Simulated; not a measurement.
# Be4Li2F2Br2, a composed functional: a self-consistent calculation at fixed positions

Program: an electronic-structure code (development build), plane waves with its own PAW datasets. The cell is a stack of two films. It was generated, and needn't be a real material.

## Input

Lengths are in Å, energies in eV and positions fractional. Keys for the starting density, mixing and convergence are left out.

```yaml
crystal:
  lattice:
    - [3.10344, 0.012691, 0.007392]
    - [-0.015398, -3.747787, 0.012233]
    - [0.027987, -0.038172, 11.868611]
  atoms:
    - { symbol: Be, position: [0.345441, 0.504908, 0.022637] }
    - { symbol: Be, position: [0.83077, 0.503928, 0.146206] }
    - { symbol: Be, position: [0.344274, 0.009481, 0.102846] }
    - { symbol: Be, position: [0.854153, 0.009386, 0.232561] }
    - { symbol: Li, position: [0.937457, 0.317929, 0.914206] }
    - { symbol: Li, position: [0.456949, 0.812897, 0.62868] }
    - { symbol: F, position: [0.944502, 0.803464, 0.768774] }
    - { symbol: F, position: [0.433338, 0.30397, 0.76938] }
    - { symbol: Br, position: [0.937882, 0.304668, 0.513903] }
    - { symbol: Br, position: [0.449154, 0.811106, 0.309358] }
kpoints:
  mp_grid: { grid: [6, 5, 2], shift: [0.0, 0.5, 0.5] }
magnetization:
  spin_polarized: false
scf:
  occupations: { method: gaussian, width: 0.1994 }
  lower_state_search: "off"
hamiltonian:
  pseudopotentials: { kind: paw }
  xc:
    exchange: { pbe: { weight: 1.0, kappa: 1.059, mu: 0.2513 } }
    correlation: pbe
basis:
  ecutwfc: 420
```

## Result

- Free energy: -8016.0241 eV per cell, -801.6024 eV per atom (its zero depends on the PAW datasets)
- Energy extrapolated to zero smearing: -8015.9730 eV per cell
- Valence electrons: 42
- k-points at the start of the run: 30
- Spin: not polarised

Electrons near each atom are the smooth valence density's integral over a sphere (radii in Å: Be 1.31, Li 1.40, F 0.96, Br 1.40). The spheres may overlap, only waves up to 11 Å⁻¹ are summed, and the values aren't ionic charges.

| Atom | Electrons |
|---|---|
| Be 1 | 1.91 |
| Be 2 | 2.03 |
| Be 3 | 1.98 |
| Be 4 | 3.12 |
| Li 5 | 2.75 |
| Li 6 | 2.52 |
| F 7 | 6.54 |
| F 8 | 6.53 |
| Br 9 | 6.05 |
| Br 10 | 6.45 |

Long-wave Fourier components of the smooth valence density, as its integral over the cell times exp(-iG·r), in electrons:

| h k l | d, Å | Re | Im |
|---|---|---|---|
| 0 0 1 | 11.868 | -2.23 | 7.13 |
| 0 0 2 | 5.934 | -10.4 | 2.00 |
| 0 0 3 | 3.956 | -4.02 | -6.22 |
| 0 1 0 | 3.748 | 0.12 | -0.34 |
| 0 1 1 | 3.580 | 1.98 | -2.48 |
| 0 1 -1 | 3.567 | -3.97 | 1.18 |
| 0 1 2 | 3.178 | -2.46 | -6.34 |
| 0 1 -2 | 3.159 | -4.01 | -5.62 |
| 1 0 0 | 3.103 | 0.17 | 0.24 |
| 1 0 1 | 3.006 | 0.62 | 1.82 |
| 1 0 -1 | 2.999 | 0.69 | -2.50 |
| 0 0 4 | 2.967 | 9.78 | -7.25 |
| 1 0 2 | 2.755 | 3.76 | 2.37 |
| 1 0 -2 | 2.745 | 4.32 | 0.05 |

This state isn't known to be the ground state.
